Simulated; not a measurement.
# Co4C4O12Pt, a composed functional: a self-consistent calculation at fixed positions

Program: an electronic-structure code (development build), plane waves with its own PAW datasets. The cell is a crystal's, with a point defect. It was generated, and needn't be a real material. It carries a charge of +1 e.

## Input

Lengths are in Å, energies in eV and positions fractional. Keys for the starting density, mixing and convergence are left out.

```yaml
crystal:
  lattice:
    - [7.446958, 4.211674, -0.17602]
    - [-2.441033, 4.140165, 0.024751]
    - [-2.569128, 1.336691, 5.173402]
  atoms:
    - { symbol: Co, position: [9.2e-05, 0.020713, 0.968907], spin: 3.0 }
    - { symbol: Co, position: [0.496281, 0.507513, 0.003826], spin: -3.0 }
    - { symbol: Co, position: [0.242473, 0.247678, 0.487553], spin: 3.0 }
    - { symbol: Co, position: [0.760298, 0.720937, 0.512201], spin: -3.0 }
    - { symbol: C, position: [0.112787, 0.617369, 0.750592] }
    - { symbol: C, position: [0.63682, 0.103639, 0.789373] }
    - { symbol: C, position: [0.388394, 0.872228, 0.240245] }
    - { symbol: C, position: [0.882111, 0.387548, 0.249882] }
    - { symbol: O, position: [0.259217, 0.499462, 0.71566] }
    - { symbol: O, position: [0.786477, 0.00826, 0.772306] }
    - { symbol: O, position: [0.132937, 0.898746, 0.75301] }
    - { symbol: O, position: [0.622149, 0.356897, 0.762622] }
    - { symbol: O, position: [0.476047, 0.992605, 0.743347] }
    - { symbol: O, position: [0.999723, 0.462565, 0.766063] }
    - { symbol: O, position: [0.259792, 0.996361, 0.264482] }
    - { symbol: O, position: [0.740725, 0.52734, 0.228294] }
    - { symbol: O, position: [0.392386, 0.616504, 0.255744] }
    - { symbol: O, position: [0.856748, 0.043104, 0.251842] }
    - { symbol: O, position: [0.023493, 0.529872, 0.240952] }
    - { symbol: O, position: [0.529585, 0.026787, 0.250273] }
    - { symbol: Pt, position: [0.619312, 0.867881, 0.070328] }
kpoints:
  mp_grid: { grid: [3, 4, 4], shift: [0.5, 0.0, 0.5] }
magnetization:
  spin_polarized: true
scf:
  occupations: { method: fermi_dirac }
hamiltonian:
  pseudopotentials: { kind: paw }
  xc: { exchange: b88, correlation: lda }
total_charge: 1
basis:
  ecutwfc: 420
```

## Result

- Free energy: -41232.7147 eV per cell, -1963.4626 eV per atom (its zero depends on the PAW datasets)
- Energy extrapolated to zero smearing: -41232.6122 eV per cell
- Valence electrons: 173
- k-points at the start of the run: 24
- Spin: collinear
- Total spin moment of the cell: about 0.3 μB

Electrons near each atom are the smooth valence density's integral over a sphere (radii in Å: Co 1.39, C 1.06, O 0.95, Pt 1.40). The spheres may overlap, only waves up to 11 Å⁻¹ are summed, and the values aren't ionic charges. The spin moments are the program's own, from other spheres that don't overlap.

| Atom | Electrons | Spin moment, μB |
|---|---|---|
| Co 1 | 16.42 | 2.36 |
| Co 2 | 16.70 | -2.30 |
| Co 3 | 16.07 | 2.46 |
| Co 4 | 16.36 | -2.05 |
| C 5 | 5.38 | 0.00 |
| C 6 | 6.60 | 0.00 |
| C 7 | 5.81 | 0.00 |
| C 8 | 4.55 | -0.03 |
| O 9 | 5.71 | 0.02 |
| O 10 | 5.85 | 0.06 |
| O 11 | 5.83 | 0.07 |
| O 12 | 6.19 | -0.03 |
| O 13 | 5.95 | -0.03 |
| O 14 | 6.10 | 0.01 |
| O 15 | 5.87 | 0.03 |
| O 16 | 6.21 | -0.05 |
| O 17 | 6.10 | -0.01 |
| O 18 | 5.60 | -0.02 |
| O 19 | 5.78 | 0.03 |
| O 20 | 5.98 | -0.06 |
| Pt 21 | 19.46 | -0.15 |

Long-wave Fourier components of the smooth valence density, as the integral over the cell of the density times exp(-iG·r), in electrons:

| h k l | d, Å | Re | Im |
|---|---|---|---|
| 1 0 0 | 8.149 | -10.8 | 11.2 |
| 0 0 1 | 5.128 | 14.8 | -3.79 |
| 1 0 -1 | 5.096 | -15.1 | 2.17 |
| 0 1 1 | 4.368 | 18.5 | 6.64 |
| 0 1 0 | 4.335 | 9.19 | 10.1 |
| 1 -1 -1 | 4.101 | -5.58 | 16.7 |
| 2 0 0 | 4.075 | 1.10 | -11.3 |
| 1 1 0 | 4.026 | -13.3 | -2.13 |
| 1 0 1 | 3.845 | -6.48 | 20.5 |
| 2 0 -1 | 3.804 | 39.4 | -14.6 |
| 1 -1 0 | 3.656 | 29.3 | 13.3 |
| 1 1 1 | 3.640 | 21.5 | 9.75 |
| 2 -1 -1 | 3.217 | -6.38 | -12.8 |
| 2 1 0 | 3.157 | 2.71 | -5.57 |

This state isn't known to be the ground state.
